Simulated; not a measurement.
# O8H4Si4, PBE: a self-consistent calculation at fixed positions

Program: an electronic-structure code (development build), plane waves with its own PAW datasets. The cell is a known structure type with other elements put in, then strained and with its atoms displaced. It was generated, and needn't be a real material.

## Input

Lengths are in Å, energies in eV and positions fractional. Keys for the starting density, mixing and convergence are left out.

```yaml
crystal:
  lattice:
    - [4.32121, 0.052203, 0.0242]
    - [0.113041, 9.435456, 0.09548]
    - [0.015894, 0.028959, 2.834275]
  atoms:
    - { symbol: O, position: [0.70461, 0.196049, 0.252211] }
    - { symbol: O, position: [0.297672, 0.81055, 0.750518] }
    - { symbol: O, position: [0.200955, 0.299948, 0.753049] }
    - { symbol: O, position: [0.803716, 0.698453, 0.240154] }
    - { symbol: H, position: [0.411354, 0.091508, 0.231274] }
    - { symbol: H, position: [0.595945, 0.911066, 0.764496] }
    - { symbol: H, position: [0.901208, 0.411422, 0.759024] }
    - { symbol: H, position: [0.095887, 0.585033, 0.248487] }
    - { symbol: Si, position: [0.047483, 0.85733, 0.243917] }
    - { symbol: Si, position: [0.948714, 0.147003, 0.752439] }
    - { symbol: Si, position: [0.553837, 0.644631, 0.741452] }
    - { symbol: Si, position: [0.440404, 0.359548, 0.249642] }
    - { symbol: O, position: [0.19614, 0.056718, 0.256135] }
    - { symbol: O, position: [0.808981, 0.943394, 0.747054] }
    - { symbol: O, position: [0.690062, 0.452055, 0.749372] }
    - { symbol: O, position: [0.308115, 0.553712, 0.240567] }
kpoints:
  mp_grid: { grid: [4, 2, 6], shift: [0.0, 0.0, 0.0] }
magnetization:
  spin_polarized: false
scf:
  occupations: { method: cold, width: 0.0566 }
  lower_state_search: "off"
hamiltonian:
  pseudopotentials: { kind: paw }
  xc: pbe
basis:
  ecutwfc: 420
```

## Result

- Free energy: -7140.6940 eV per cell, -446.2934 eV per atom (its zero depends on the PAW datasets)
- Energy extrapolated to zero smearing: -7140.6957 eV per cell
- Valence electrons: 68
- k-points at the start of the run: 28
- Spin: not polarised

Electrons near each atom are the smooth valence density's integral over a sphere (radii in Å: O 0.95, H 0.66, Si 1.40). The spheres may overlap, only waves up to 11 Å⁻¹ are summed, and the values aren't ionic charges.

| Atom | Electrons |
|---|---|
| O 1 | 5.89 |
| O 2 | 5.88 |
| O 3 | 5.89 |
| O 4 | 5.88 |
| H 5 | 1.00 |
| H 6 | 1.05 |
| H 7 | 1.04 |
| H 8 | 1.10 |
| Si 9 | 5.09 |
| Si 10 | 5.07 |
| Si 11 | 4.90 |
| Si 12 | 4.89 |
| O 13 | 5.97 |
| O 14 | 6.00 |
| O 15 | 6.00 |
| O 16 | 6.02 |

Long-wave Fourier components of the smooth valence density, as its integral over the cell times exp(-iG·r), in electrons:

| h k l | d, Å | Re | Im |
|---|---|---|---|
| 0 1 0 | 9.432 | 0.19 | 0.06 |
| 0 2 0 | 4.716 | -0.85 | -0.02 |
| 1 0 0 | 4.320 | 0.12 | -0.10 |
| 1 1 0 | 3.964 | 6.62 | -0.17 |
| 1 -1 0 | 3.893 | 7.42 | -0.25 |
| 1 2 0 | 3.224 | 0.04 | -0.11 |
| 1 -2 0 | 3.148 | -1.23 | -0.02 |
| 0 3 0 | 3.144 | -1.46 | 0.86 |
| 0 0 1 | 2.834 | 0.42 | 0.02 |
| 0 1 1 | 2.729 | -0.68 | 0.49 |
| 0 1 -1 | 2.699 | -0.23 | 0.13 |
| 1 3 0 | 2.571 | 5.46 | -0.10 |
| 1 -3 0 | 2.514 | 4.90 | -0.11 |
| 0 2 1 | 2.451 | -18.9 | 0.16 |

This state isn't known to be the ground state.
